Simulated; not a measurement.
# N3Zn3Li3LuBi2O4Br, PBE: a self-consistent calculation at fixed positions

Program: an electronic-structure code (development build), plane waves with its own PAW datasets. The cell is a stack of two films. It was generated, and needn't be a real material.

## Input

Lengths are in Å, energies in eV and positions fractional. Keys for the starting density, mixing and convergence are left out.

```yaml
crystal:
  lattice:
    - [3.854482, 0.006058, -0.019232]
    - [0.917442, 3.339314, -0.114959]
    - [-0.09578, -0.58707, 18.98154]
  atoms:
    - { symbol: "N", position: [0.729551, 0.128983, 0.054264] }
    - { symbol: "N", position: [0.006758, 0.503231, 0.199522] }
    - { symbol: "N", position: [0.390154, 0.757814, 0.314186] }
    - { symbol: Zn, position: [0.377821, 0.807142, 0.034027] }
    - { symbol: Zn, position: [0.662582, 0.167876, 0.15975] }
    - { symbol: Zn, position: [0.010417, 0.435186, 0.293052] }
    - { symbol: Li, position: [0.017544, 0.473036, 0.096218] }
    - { symbol: Li, position: [0.347697, 0.794514, 0.222816] }
    - { symbol: Li, position: [0.695824, 0.144865, 0.355894] }
    - { symbol: Lu, position: [0.933802, 0.173738, 0.754132] }
    - { symbol: Bi, position: [0.460317, 0.728487, 0.59014] }
    - { symbol: Bi, position: [0.507509, 0.650811, 0.911504] }
    - { symbol: O, position: [0.466273, 0.22456, 0.660523] }
    - { symbol: O, position: [0.972032, 0.670574, 0.665423] }
    - { symbol: O, position: [0.429816, 0.217533, 0.844641] }
    - { symbol: O, position: [0.935657, 0.730942, 0.847867] }
    - { symbol: Br, position: [0.926844, 0.169638, 0.451046] }
kpoints:
  mp_grid: { grid: [5, 5, 1], shift: [0.5, 0.0, 0.5] }
magnetization:
  spin_polarized: false
scf:
  occupations: { method: fermi_dirac }
  lower_state_search: "off"
hamiltonian:
  pseudopotentials: { kind: paw }
  xc: pbe
basis:
  ecutwfc: 420
```

## Result

- Free energy: -56296.1164 eV per cell, -3311.5363 eV per atom (its zero depends on the PAW datasets)
- Energy extrapolated to zero smearing: -56295.9907 eV per cell
- Valence electrons: 146
- k-points at the start of the run: 13
- Spin: not polarised

Electrons near each atom are the smooth valence density's integral over a sphere (radii in Å: N 1.02, Zn 1.40, Li 1.40, Lu 1.40, Bi 1.40, O 0.95, Br 1.40). The spheres may overlap, only waves up to 11 Å⁻¹ are summed, and the values aren't ionic charges.

| Atom | Electrons |
|---|---|
| N 1 | 4.68 |
| N 2 | 4.82 |
| N 3 | 4.62 |
| Zn 4 | 11.52 |
| Zn 5 | 11.45 |
| Zn 6 | 11.78 |
| Li 7 | 3.59 |
| Li 8 | 4.08 |
| Li 9 | 3.57 |
| Lu 10 | 22.70 |
| Bi 11 | 12.71 |
| Bi 12 | 13.03 |
| O 13 | 5.65 |
| O 14 | 5.59 |
| O 15 | 5.71 |
| O 16 | 5.64 |
| Br 17 | 6.11 |

Long-wave Fourier components of the smooth valence density, as its integral over the cell times exp(-iG·r), in electrons:

| h k l | d, Å | Re | Im |
|---|---|---|---|
| 0 0 1 | 18.951 | 14.9 | 16.4 |
| 0 0 2 | 9.476 | -26.0 | -7.03 |
| 0 0 3 | 6.317 | 4.73 | 0.05 |
| 0 0 4 | 4.738 | -0.86 | -9.82 |
| 0 0 5 | 3.790 | -2.35 | -1.22 |
| 1 0 0 | 3.715 | 0.89 | 9.40 |
| 1 0 1 | 3.651 | -13.2 | 5.08 |
| 1 0 -1 | 3.641 | -7.84 | -1.12 |
| 1 0 2 | 3.467 | -30.8 | -1.31 |
| 1 0 -2 | 3.450 | -35.6 | -17.4 |
| 0 1 0 | 3.333 | 0.80 | -5.68 |
| 0 1 -1 | 3.319 | 0.48 | -5.66 |
| 0 1 1 | 3.247 | 5.15 | 12.7 |
| 1 0 3 | 3.213 | 9.90 | -37.9 |

This state isn't known to be the ground state.
